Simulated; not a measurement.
# Sn2Rb4Au7, r2SCAN: a self-consistent calculation at fixed positions

Program: an electronic-structure code (development build), plane waves with its own PAW datasets. The cell is strained, with displaced atoms. It was generated, and needn't be a real material.

## Input

Lengths are in Å, energies in eV and positions fractional. Keys for the starting density, mixing and convergence are left out.

```yaml
crystal:
  lattice:
    - [6.877306, -0.129337, -0.169284]
    - [-3.550662, 5.660903, 0.190511]
    - [-3.717349, 2.104376, 9.962828]
  atoms:
    - { symbol: Sn, position: [0.430361, 0.534868, 0.359115] }
    - { symbol: Sn, position: [0.516067, 0.423485, 0.641846] }
    - { symbol: Rb, position: [0.813163, 0.162641, 0.452921] }
    - { symbol: Rb, position: [0.222273, 0.817205, 0.57878] }
    - { symbol: Au, position: [0.006821, 0.996155, 0.983969] }
    - { symbol: Au, position: [0.812845, 0.214774, 0.794683] }
    - { symbol: Au, position: [0.728172, 0.767416, 0.755016] }
    - { symbol: Au, position: [0.181629, 0.237052, 0.768247] }
    - { symbol: Au, position: [0.2366, 0.72877, 0.241845] }
    - { symbol: Au, position: [0.80712, 0.751035, 0.232948] }
    - { symbol: Au, position: [0.228689, 0.196988, 0.252828] }
    - { symbol: Rb, position: [0.657613, 0.307466, 0.063557] }
    - { symbol: Rb, position: [0.311517, 0.645214, 0.953939] }
kpoints:
  mp_grid: { grid: [3, 4, 2], shift: [0.5, 0.0, 0.0] }
magnetization:
  spin_polarized: false
scf:
  occupations: { method: fermi_dirac }
  lower_state_search: "off"
hamiltonian:
  pseudopotentials: { kind: paw }
  xc: r2scan
basis:
  ecutwfc: 500
```

## Result

- Free energy: -117334.8176 eV per cell, -9025.7552 eV per atom (its zero depends on the PAW datasets)
- Energy extrapolated to zero smearing: -117334.7634 eV per cell
- Valence electrons: 197
- k-points at the start of the run: 14
- Spin: not polarised

Electrons near each atom are the smooth valence density's integral over a sphere (radii in Å: Sn 1.40, Rb 1.40, Au 1.40). The spheres may overlap, only waves up to 11 Å⁻¹ are summed, and the values aren't ionic charges.

| Atom | Electrons |
|---|---|
| Sn 1 | 13.05 |
| Sn 2 | 12.48 |
| Rb 3 | 7.46 |
| Rb 4 | 7.47 |
| Au 5 | 17.96 |
| Au 6 | 18.02 |
| Au 7 | 17.94 |
| Au 8 | 18.02 |
| Au 9 | 18.19 |
| Au 10 | 17.80 |
| Au 11 | 17.94 |
| Rb 12 | 7.46 |
| Rb 13 | 7.47 |

Long-wave Fourier components of the smooth valence density, as its integral over the cell times exp(-iG·r), in electrons:

| h k l | d, Å | Re | Im |
|---|---|---|---|
| 0 0 1 | 9.829 | 12.0 | 1.82 |
| 1 -1 -1 | 5.904 | 22.0 | -4.56 |
| 1 0 0 | 5.626 | 11.9 | -6.28 |
| 0 1 0 | 5.458 | 4.32 | -1.93 |
| 1 -1 0 | 5.407 | 51.0 | 12.5 |
| 1 0 -1 | 5.403 | 52.5 | 2.26 |
| 0 1 1 | 5.290 | 48.2 | 4.29 |
| 0 0 2 | 4.915 | -61.8 | 8.84 |
| 1 -1 -2 | 4.774 | -0.40 | -9.20 |
| 1 0 1 | 4.489 | -4.68 | 6.93 |
| 0 1 -1 | 4.381 | -9.93 | -6.46 |
| 1 0 -2 | 4.166 | -1.10 | -5.52 |
| 0 1 2 | 4.131 | 18.3 | 0.30 |
| 1 -1 1 | 4.068 | -10.1 | 3.99 |

This state isn't known to be the ground state.
